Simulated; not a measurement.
# WOCl4, PBE: a self-consistent calculation at fixed positions

Program: an electronic-structure code (development build), plane waves with its own PAW datasets. The cell matches entry 1537407 of the Crystallography Open Database, at 1.045 times its volume per atom.

## Input

Lengths are in Å, energies in eV and positions fractional. Keys for the starting density, mixing and convergence are left out.

```yaml
crystal:
  lattice:
    - [0.0, 0.0, 4.053883]
    - [4.302494, -4.302494, 2.026941]
    - [4.302494, 4.302494, -2.026941]
  atoms:
    - { symbol: W, position: [0.0, 0.0, 0.0] }
    - { symbol: O, position: [0.545, 0.0, 0.0] }
    - { symbol: Cl, position: [0.3373, 0.8085, 0.3253] }
    - { symbol: Cl, position: [0.1458, 0.6747, 0.8085] }
    - { symbol: Cl, position: [0.8205, 0.1915, 0.6747] }
    - { symbol: Cl, position: [0.012, 0.3253, 0.1915] }
kpoints:
  mp_grid: { grid: [5, 3, 3], shift: [0.0, 0.0, 0.0] }
magnetization:
  spin_polarized: false
scf:
  occupations: { method: fermi_dirac }
  lower_state_search: "off"
hamiltonian:
  pseudopotentials: { kind: paw }
  xc: pbe
basis:
  ecutwfc: 420
```

## Result

- Free energy: -15274.8036 eV per cell, -2545.8006 eV per atom (its zero depends on the PAW datasets)
- Energy extrapolated to zero smearing: -15274.8035 eV per cell
- Valence electrons: 48
- k-points at the start of the run: 23
- Spin: not polarised

Electrons near each atom are the smooth valence density's integral over a sphere (radii in Å: W 1.40, O 0.95, Cl 1.28). The spheres may overlap, only waves up to 11 Å⁻¹ are summed, and the values aren't ionic charges.

| Atom | Electrons |
|---|---|
| W 1 | 12.63 |
| O 2 | 5.66 |
| Cl 3 | 6.21 |
| Cl 4 | 6.21 |
| Cl 5 | 6.21 |
| Cl 6 | 6.21 |

Long-wave Fourier components of the smooth valence density, as its integral over the cell times exp(-iG·r), in electrons:

| h k l | d, Å | Re | Im |
|---|---|---|---|
| 0 0 1 | 6.085 | 15.9 | 0.00 |
| 0 1 0 | 6.085 | 15.9 | 0.00 |
| 0 1 -1 | 4.303 | 11.5 | 0.00 |
| 0 1 1 | 4.303 | 11.5 | 0.00 |
| 1 1 -1 | 3.667 | 10.5 | -2.19 |
| 1 0 0 | 3.667 | 10.5 | -2.19 |
| 1 0 -1 | 3.667 | 10.5 | -2.19 |
| 1 1 0 | 3.667 | 10.5 | -2.19 |
| 0 0 2 | 3.042 | 2.15 | 0.00 |
| 0 2 0 | 3.042 | 2.15 | 0.00 |
| 1 0 -2 | 2.791 | -6.85 | 6.25 |
| 1 1 -2 | 2.791 | 1.59 | 1.72 |
| 1 0 1 | 2.791 | 1.59 | 1.72 |
| 1 1 1 | 2.791 | -6.85 | 6.25 |

This state isn't known to be the ground state.
